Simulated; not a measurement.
# Cd4Sb3K, a composed functional: a self-consistent calculation at fixed positions

Program: an electronic-structure code (development build), plane waves with its own PAW datasets. The cell is a known structure type with other elements put in, at an estimated volume. It was generated, and needn't be a real material.

## Input

Lengths are in Å, energies in eV and positions fractional. Keys for the starting density, mixing and convergence are left out.

```yaml
crystal:
  lattice:
    - [2.355611, 4.080032, 0.0]
    - [-2.355611, 4.080032, 0.0]
    - [0.0, -2.720021, 12.612008]
  atoms:
    - { symbol: Cd, position: [0.08918, 0.08918, 0.26754] }
    - { symbol: Cd, position: [0.91082, 0.91082, 0.73246] }
    - { symbol: Cd, position: [0.30141, 0.30141, 0.90423] }
    - { symbol: Cd, position: [0.69859, 0.69859, 0.09577] }
    - { symbol: Sb, position: [0.22775, 0.22775, 0.68325] }
    - { symbol: Sb, position: [0.77225, 0.77225, 0.31675] }
    - { symbol: Sb, position: [0.0, 0.0, 0.0] }
    - { symbol: K, position: [0.5, 0.5, 0.5] }
kpoints:
  mp_grid: { grid: [3, 3, 1], shift: [0, 0, 0] }
magnetization:
  spin_polarized: false
scf:
  occupations: { method: fermi_dirac }
hamiltonian:
  pseudopotentials: { kind: paw }
  xc:
    exchange: pbe
    correlation: pbe
    exx: { coeff: 0.328, omega: 0.223 }
basis:
  ecutwfc: 420
```

## Result

The hybrid ran on the mesh above. Its free energy and density were then corrected to a 5×5×2 mesh, by adding the change that a PBE run showed between the two meshes.

- Free energy: -54048.5428 eV per cell, -6756.0678 eV per atom (its zero depends on the PAW datasets)
- Valence electrons: 134
- k-points at the start of the run: 4
- Spin: not polarised

Electrons near each atom are the smooth valence density's integral over a sphere (radii in Å: Cd 1.40, Sb 1.40, K 1.40). The spheres may overlap, only waves up to 11 Å⁻¹ are summed, and the values aren't ionic charges.

| Atom | Electrons |
|---|---|
| Cd 1 | 18.72 |
| Cd 2 | 18.72 |
| Cd 3 | 18.65 |
| Cd 4 | 18.65 |
| Sb 5 | 13.25 |
| Sb 6 | 13.25 |
| Sb 7 | 13.20 |
| K 8 | 7.82 |

Long-wave Fourier components of the smooth valence density, as its integral over the cell times exp(-iG·r), in electrons:

| h k l | d, Å | Re | Im |
|---|---|---|---|
| 0 0 1 | 12.612 | 21.9 | 0.00 |
| 0 0 2 | 6.306 | -19.2 | 0.00 |
| 0 0 3 | 4.204 | 29.3 | 0.00 |
| 0 1 0 | 4.056 | 24.6 | 0.00 |
| 1 0 0 | 4.056 | 24.6 | 0.00 |
| 1 1 -1 | 4.056 | 24.6 | 0.00 |
| 0 1 -1 | 3.988 | -15.3 | 0.00 |
| 1 1 0 | 3.988 | -15.3 | 0.00 |
| 1 0 -1 | 3.988 | -15.3 | 0.00 |
| 0 1 1 | 3.746 | 23.7 | 0.00 |
| 1 1 -2 | 3.746 | 23.7 | 0.00 |
| 1 0 1 | 3.746 | 23.7 | 0.00 |
| 0 1 -2 | 3.591 | -40.4 | 0.00 |
| 1 1 1 | 3.591 | -40.4 | 0.00 |

This state isn't known to be the ground state.
